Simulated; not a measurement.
# Pd4Th4, PBE: a self-consistent calculation at fixed positions

Program: an electronic-structure code (development build), plane waves with its own PAW datasets. The cell is disordered. It was generated, and needn't be a real material.

## Input

Lengths are in Å, energies in eV and positions fractional. Keys for the starting density, mixing and convergence are left out.

```yaml
crystal:
  lattice:
    - [6.026524, -0.017936, 0.566987]
    - [4.0e-05, 5.243638, -0.584769]
    - [0.230142, 0.131577, 7.037469]
  atoms:
    - { symbol: Pd, position: [0.926626, 0.995739, 0.410344] }
    - { symbol: Pd, position: [0.218886, 0.553407, 0.743388] }
    - { symbol: Pd, position: [0.322854, 0.137432, 0.498171] }
    - { symbol: Pd, position: [0.545102, 0.737832, 0.337299] }
    - { symbol: Th, position: [0.114429, 0.483301, 0.260533] }
    - { symbol: Th, position: [0.858967, 0.861549, 0.996416] }
    - { symbol: Th, position: [0.374129, 0.078682, 0.907615] }
    - { symbol: Th, position: [0.711678, 0.453549, 0.637988] }
kpoints:
  mp_grid: { grid: [3, 4, 3], shift: [0.0, 0.5, 0.0] }
magnetization:
  spin_polarized: false
scf:
  occupations: { method: fermi_dirac }
  lower_state_search: "off"
hamiltonian:
  pseudopotentials: { kind: paw }
  xc: pbe
basis:
  ecutwfc: 420
```

## Result

- Free energy: -80826.8994 eV per cell, -10103.3624 eV per atom (its zero depends on the PAW datasets)
- Energy extrapolated to zero smearing: -80826.7529 eV per cell
- Valence electrons: 120
- k-points at the start of the run: 18
- Spin: not polarised

Electrons near each atom are the smooth valence density's integral over a sphere (radii in Å: Pd 1.40, Th 1.40). The spheres may overlap, only waves up to 11 Å⁻¹ are summed, and the values aren't ionic charges.

| Atom | Electrons |
|---|---|
| Pd 1 | 17.32 |
| Pd 2 | 17.27 |
| Pd 3 | 17.30 |
| Pd 4 | 17.26 |
| Th 5 | 8.57 |
| Th 6 | 8.62 |
| Th 7 | 8.60 |
| Th 8 | 8.57 |

Long-wave Fourier components of the smooth valence density, as the integral over the cell of the density times exp(-iG·r), in electrons:

| h k l | d, Å | Re | Im |
|---|---|---|---|
| 0 0 1 | 6.957 | -29.1 | -3.42 |
| 1 0 0 | 6.005 | -1.14 | -15.2 |
| 0 1 0 | 5.254 | 6.34 | 8.38 |
| 1 0 1 | 4.857 | 18.1 | 1.70 |
| 0 1 -1 | 4.390 | -16.8 | 22.3 |
| 1 0 -1 | 4.288 | -10.6 | 4.12 |
| 0 1 1 | 4.020 | 2.27 | -8.94 |
| 1 -1 0 | 3.957 | 15.9 | 10.9 |
| 1 1 0 | 3.951 | -10.7 | 5.66 |
| 1 -1 1 | 3.688 | -0.29 | -15.1 |
| 0 0 2 | 3.479 | 0.90 | 23.1 |
| 1 1 1 | 3.456 | -15.6 | 11.6 |
| 1 1 -1 | 3.415 | 11.8 | 8.78 |
| 1 -1 -1 | 3.236 | -23.2 | 13.5 |

This state isn't known to be the ground state.
